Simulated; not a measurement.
# Rb2KF6Ir, PBE0: a self-consistent calculation at fixed positions

Program: an electronic-structure code (development build), plane waves with its own PAW datasets. The cell is a known structure type with other elements put in, then strained and with its atoms displaced. It was generated, and needn't be a real material.

## Input

Lengths are in Å, energies in eV and positions fractional. Keys for the starting density, mixing and convergence are left out.

```yaml
crystal:
  lattice:
    - [0.08176, 4.219065, 4.445705]
    - [4.596318, 0.072884, 4.454581]
    - [4.621626, 4.253248, 0.047577]
  atoms:
    - { symbol: Rb, position: [0.240532, 0.263433, 0.240553] }
    - { symbol: Rb, position: [0.730196, 0.748754, 0.754675] }
    - { symbol: K, position: [0.49665, 0.462793, 0.500218] }
    - { symbol: F, position: [0.760443, 0.212249, 0.241598] }
    - { symbol: F, position: [0.216498, 0.786035, 0.230079] }
    - { symbol: F, position: [0.215023, 0.783968, 0.785273] }
    - { symbol: F, position: [0.809364, 0.23326, 0.733082] }
    - { symbol: F, position: [0.269291, 0.196122, 0.741362] }
    - { symbol: F, position: [0.78048, 0.797959, 0.203988] }
    - { symbol: Ir, position: [0.004026, 0.983345, 0.021478] }
kpoints:
  mp_grid: { grid: [2, 2, 2], shift: [0, 0, 0] }
magnetization:
  spin_polarized: false
scf:
  occupations: { method: gaussian, width: 0.0101 }
hamiltonian:
  pseudopotentials: { kind: paw }
  xc: pbe0
basis:
  ecutwfc: 420
```

## Result

The hybrid ran on the mesh above. Its free energy and density were then corrected to a 4×4×4 mesh, by adding the change that a PBE run showed between the two meshes.

- Free energy: -24866.9697 eV per cell, -2486.6970 eV per atom (its zero depends on the PAW datasets)
- Valence electrons: 86
- k-points at the start of the run: 8
- Spin: not polarised

Electrons near each atom are the smooth valence density's integral over a sphere (radii in Å: Rb 1.40, K 1.40, F 0.96, Ir 1.40). The spheres may overlap, only waves up to 11 Å⁻¹ are summed, and the values aren't ionic charges.

| Atom | Electrons |
|---|---|
| Rb 1 | 7.45 |
| Rb 2 | 7.45 |
| K 3 | 8.06 |
| F 4 | 6.76 |
| F 5 | 6.92 |
| F 6 | 6.75 |
| F 7 | 6.76 |
| F 8 | 6.76 |
| F 9 | 6.85 |
| Ir 10 | 16.84 |

Long-wave Fourier components of the smooth valence density, as its integral over the cell times exp(-iG·r), in electrons:

| h k l | d, Å | Re | Im |
|---|---|---|---|
| 1 1 1 | 5.147 | 15.0 | -2.42 |
| 0 0 1 | 5.074 | 10.4 | -1.57 |
| 0 1 0 | 5.032 | 15.3 | -0.33 |
| 1 0 0 | 5.023 | 12.2 | -0.74 |
| 0 1 1 | 4.567 | 20.4 | 5.41 |
| 1 1 0 | 4.426 | 20.6 | 2.99 |
| 1 0 1 | 4.199 | 20.4 | -3.40 |
| 1 2 1 | 3.198 | 15.5 | 1.58 |
| 1 0 -1 | 3.159 | 13.7 | 1.65 |
| 1 1 2 | 3.129 | 13.2 | 2.26 |
| 2 1 1 | 3.059 | 13.7 | 5.29 |
| 1 -1 0 | 3.054 | 13.5 | -3.60 |
| 0 1 -1 | 3.033 | 13.3 | 7.62 |
| 1 2 2 | 2.755 | 2.96 | -1.62 |

This state isn't known to be the ground state.
